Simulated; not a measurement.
# CsH, revPBE: a self-consistent calculation at fixed positions

Program: an electronic-structure code (development build), plane waves with its own PAW datasets. The cell is a known structure type with other elements put in, at an estimated volume. It was generated, and needn't be a real material.

## Input

Lengths are in Å, energies in eV and positions fractional. Keys for the starting density, mixing and convergence are left out.

```yaml
crystal:
  lattice:
    - [0.0, 3.104195, 3.104195]
    - [3.104195, 0.0, 3.104195]
    - [3.104195, 3.104195, 0.0]
  atoms:
    - { symbol: Cs, position: [0.0, 0.0, 0.0] }
    - { symbol: H, position: [0.5, 0.5, 0.5] }
kpoints:
  mp_grid: { grid: [5, 5, 5], shift: [0.0, 0.0, 0.0] }
magnetization:
  spin_polarized: false
scf:
  occupations: { method: gaussian, width: 0.0168 }
  lower_state_search: "off"
hamiltonian:
  pseudopotentials: { kind: paw }
  xc: revpbe
basis:
  ecutwfc: 420
```

## Result

- Free energy: -5693.8156 eV per cell, -2846.9078 eV per atom (its zero depends on the PAW datasets)
- Energy extrapolated to zero smearing: -5693.8156 eV per cell
- Valence electrons: 10
- k-points at the start of the run: 10
- Spin: not polarised

Electrons near each atom are the smooth valence density's integral over a sphere (radii in Å: Cs 1.40, H 0.66). The spheres may overlap, only waves up to 11 Å⁻¹ are summed, and the values aren't ionic charges.

| Atom | Electrons |
|---|---|
| Cs 1 | 6.71 |
| H 2 | 0.61 |

Long-wave Fourier components of the smooth valence density, as its integral over the cell times exp(-iG·r), in electrons:

| h k l | d, Å | Re | Im |
|---|---|---|---|
| 0 0 1 | 3.584 | 3.07 | 0.00 |
| 0 1 0 | 3.584 | 3.07 | 0.00 |
| 1 0 0 | 3.584 | 3.07 | 0.00 |
| 1 1 1 | 3.584 | 3.07 | 0.00 |
| 0 1 1 | 3.104 | 4.15 | 0.00 |
| 1 0 1 | 3.104 | 4.15 | 0.00 |
| 1 1 0 | 3.104 | 4.15 | 0.00 |
| 0 1 -1 | 2.195 | 1.62 | 0.00 |
| 1 0 -1 | 2.195 | 1.62 | 0.00 |
| 1 1 2 | 2.195 | 1.62 | 0.00 |
| 1 2 1 | 2.195 | 1.62 | 0.00 |
| 1 -1 0 | 2.195 | 1.62 | 0.00 |
| 2 1 1 | 2.195 | 1.62 | 0.00 |
| 0 1 2 | 1.872 | -0.06 | 0.00 |

This state isn't known to be the ground state.
